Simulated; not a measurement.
# Pb2Rh3Se2, LDA: a self-consistent calculation at fixed positions

Program: an electronic-structure code (development build), plane waves with its own PAW datasets. The cell is a known structure type with other elements put in, at an estimated volume. It was generated, and needn't be a real material.

## Input

Lengths are in Å, energies in eV and positions fractional. Keys for the starting density, mixing and convergence are left out.

```yaml
crystal:
  lattice:
    - [2.924302, -1.688344, -4.775361]
    - [0.0, 3.376699, -4.775361]
    - [2.924302, 1.688344, 4.775361]
  atoms:
    - { symbol: Pb, position: [0.0, 0.0, 0.0] }
    - { symbol: Pb, position: [0.5, 0.5, 0.5] }
    - { symbol: Rh, position: [0.5, 0.0, 0.5] }
    - { symbol: Rh, position: [0.0, 0.5, 0.5] }
    - { symbol: Rh, position: [0.0, 0.0, 0.5] }
    - { symbol: Se, position: [0.285, 0.285, 0.855] }
    - { symbol: Se, position: [0.715, 0.715, 0.145] }
kpoints:
  mp_grid: { grid: [4, 4, 4], shift: [0.0, 0.0, 0.0] }
magnetization:
  spin_polarized: false
scf:
  occupations: { method: fermi_dirac }
  lower_state_search: "off"
hamiltonian:
  pseudopotentials: { kind: paw }
  xc: lda
basis:
  ecutwfc: 420
```

## Result

- Free energy: -52809.2638 eV per cell, -7544.1805 eV per atom (its zero depends on the PAW datasets)
- Energy extrapolated to zero smearing: -52809.2060 eV per cell
- Valence electrons: 111
- k-points at the start of the run: 13
- Spin: not polarised

Electrons near each atom are the smooth valence density's integral over a sphere (radii in Å: Pb 1.40, Rh 1.40, Se 1.40). The spheres may overlap, only waves up to 11 Å⁻¹ are summed, and the values aren't ionic charges.

| Atom | Electrons |
|---|---|
| Pb 1 | 11.98 |
| Pb 2 | 12.03 |
| Rh 3 | 16.37 |
| Rh 4 | 16.37 |
| Rh 5 | 16.37 |
| Se 6 | 15.27 |
| Se 7 | 15.27 |

Long-wave Fourier components of the smooth valence density, as its integral over the cell times exp(-iG·r), in electrons:

| h k l | d, Å | Re | Im |
|---|---|---|---|
| 0 1 0 | 4.775 | 8.12 | 0.00 |
| 1 0 0 | 4.775 | 8.12 | 0.00 |
| 1 1 -1 | 4.775 | 8.12 | 0.00 |
| 0 0 1 | 4.775 | -25.5 | 0.00 |
| 1 0 -1 | 4.136 | -16.9 | 0.00 |
| 0 1 -1 | 4.136 | -16.9 | 0.00 |
| 1 1 0 | 4.136 | -16.9 | 0.00 |
| 1 2 -1 | 2.924 | 25.3 | 0.00 |
| 1 -1 0 | 2.924 | 25.3 | 0.00 |
| 2 1 -1 | 2.924 | 25.3 | 0.00 |
| 1 1 -2 | 2.924 | 17.6 | 0.00 |
| 0 1 1 | 2.924 | 17.6 | 0.00 |
| 1 0 1 | 2.924 | 17.6 | 0.00 |
| 2 0 -1 | 2.494 | -30.9 | 0.00 |

This state isn't known to be the ground state.
